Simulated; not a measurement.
# Be6Sb2, HSE06: a self-consistent calculation at fixed positions

Program: an electronic-structure code (development build), plane waves with its own PAW datasets. The cell is a known structure type with other elements put in, at an estimated volume. It was generated, and needn't be a real material.

## Input

Lengths are in Å, energies in eV and positions fractional. Keys for the starting density, mixing and convergence are left out.

```yaml
crystal:
  lattice:
    - [4.61725, 0.0, 0.0]
    - [0.0, 4.61725, 0.0]
    - [0.0, 0.0, 4.61725]
  atoms:
    - { symbol: Be, position: [0.25, 0.0, 0.5] }
    - { symbol: Be, position: [0.5, 0.75, 0.0] }
    - { symbol: Be, position: [0.75, 0.0, 0.5] }
    - { symbol: Be, position: [0.5, 0.25, 0.0] }
    - { symbol: Be, position: [0.0, 0.5, 0.75] }
    - { symbol: Be, position: [0.0, 0.5, 0.25] }
    - { symbol: Sb, position: [0.0, 0.0, 0.0] }
    - { symbol: Sb, position: [0.5, 0.5, 0.5] }
kpoints:
  mp_grid: { grid: [2, 2, 2], shift: [0, 0, 0] }
magnetization:
  spin_polarized: false
scf:
  occupations: { method: fermi_dirac }
hamiltonian:
  pseudopotentials: { kind: paw }
  xc: hse06
basis:
  ecutwfc: 420
```

## Result

The hybrid ran on the mesh above. Its free energy and density were then corrected to a 4×4×4 mesh, by adding the change that a PBE run showed between the two meshes.

- Free energy: -13528.9553 eV per cell, -1691.1194 eV per atom (its zero depends on the PAW datasets)
- Valence electrons: 42
- k-points at the start of the run: 4
- Spin: not polarised

Electrons near each atom are the smooth valence density's integral over a sphere (radii in Å: Be 1.31, Sb 1.40). The spheres may overlap, only waves up to 11 Å⁻¹ are summed, and the values aren't ionic charges.

| Atom | Electrons |
|---|---|
| Be 1 | 1.93 |
| Be 2 | 1.93 |
| Be 3 | 1.93 |
| Be 4 | 1.93 |
| Be 5 | 1.93 |
| Be 6 | 1.93 |
| Sb 7 | 13.41 |
| Sb 8 | 13.41 |

Long-wave Fourier components of the smooth valence density, as its integral over the cell times exp(-iG·r), in electrons:

| h k l | d, Å | Re | Im |
|---|---|---|---|
| 0 1 1 | 3.265 | 17.5 | 0.00 |
| 0 1 -1 | 3.265 | 17.5 | 0.00 |
| 1 0 1 | 3.265 | 17.5 | 0.00 |
| 1 0 -1 | 3.265 | 17.5 | 0.00 |
| 1 1 0 | 3.265 | 17.5 | 0.00 |
| 1 -1 0 | 3.265 | 17.5 | 0.00 |
| 0 0 2 | 2.309 | 14.4 | 0.00 |
| 0 2 0 | 2.309 | 14.4 | 0.00 |
| 2 0 0 | 2.309 | 14.4 | 0.00 |
| 0 1 2 | 2.065 | 0.08 | 0.00 |
| 0 1 -2 | 2.065 | 0.08 | 0.00 |
| 0 2 1 | 2.065 | -0.08 | 0.00 |
| 0 2 -1 | 2.065 | -0.08 | 0.00 |
| 1 0 2 | 2.065 | -0.08 | 0.00 |

This state isn't known to be the ground state.
